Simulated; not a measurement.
# ClBiO, r2SCAN: a self-consistent calculation at fixed positions

Program: an electronic-structure code (development build), plane waves with its own PAW datasets. The system is an isolated atom, molecule or cluster in a periodic box.

## Input

Lengths are in Å, energies in eV and positions fractional. Keys for the starting density, mixing and convergence are left out.

```yaml
crystal:
  lattice:
    - [11.238763, 0.0, 0.0]
    - [0.0, 9.575638, 0.0]
    - [0.0, 0.0, 10.794674]
  atoms:
    - { symbol: Cl, position: [0.638216232, 0.49043028, 0.623332574] }
    - { symbol: Bi, position: [0.361783768, 0.575380589, 0.526444673] }
    - { symbol: O, position: [0.425558559, 0.424619411, 0.376667426] }
kpoints:
  mp_grid: { grid: [1, 1, 1], shift: [0.0, 0.0, 0.0] }
magnetization:
  spin_polarized: false
scf:
  occupations: { method: fermi_dirac }
  lower_state_search: "off"
hamiltonian:
  pseudopotentials: { kind: paw }
  xc: r2scan
basis:
  ecutwfc: 500
```

## Result

- Free energy: -14058.0143 eV per cell, -4686.0048 eV per atom (its zero depends on the PAW datasets)
- Energy extrapolated to zero smearing: -14057.9841 eV per cell
- Valence electrons: 28
- k-points at the start of the run: 1
- Spin: not polarised

Electrons near each atom are the smooth valence density's integral over a sphere (radii in Å: Cl 1.28, Bi 1.40, O 0.95). The spheres may overlap, only waves up to 11 Å⁻¹ are summed, and the values aren't ionic charges.

| Atom | Electrons |
|---|---|
| Cl 1 | 6.01 |
| Bi 2 | 12.47 |
| O 3 | 5.28 |

Long-wave Fourier components of the smooth valence density, as its integral over the cell times exp(-iG·r), in electrons:

| h k l | d, Å | Re | Im |
|---|---|---|---|
| 1 0 0 | 11.239 | -18.8 | -7.77 |
| 0 0 1 | 10.795 | -22.7 | 2.75 |
| 0 1 0 | 9.576 | -24.1 | 2.84 |
| 1 0 1 | 7.785 | 11.3 | 7.37 |
| 1 0 -1 | 7.785 | 18.9 | 8.62 |
| 1 1 0 | 7.289 | 19.7 | 5.03 |
| 1 -1 0 | 7.289 | 12.8 | 7.12 |
| 0 1 1 | 7.163 | 16.8 | -6.05 |
| 0 1 -1 | 7.163 | 22.1 | -0.82 |
| 1 1 1 | 6.041 | -10.8 | -2.36 |
| 1 1 -1 | 6.041 | -22.0 | -7.20 |
| 1 -1 1 | 6.041 | -8.03 | -9.07 |
| 1 -1 -1 | 6.041 | -11.0 | -7.01 |
| 2 0 0 | 5.619 | 0.50 | 10.3 |

This state isn't known to be the ground state.
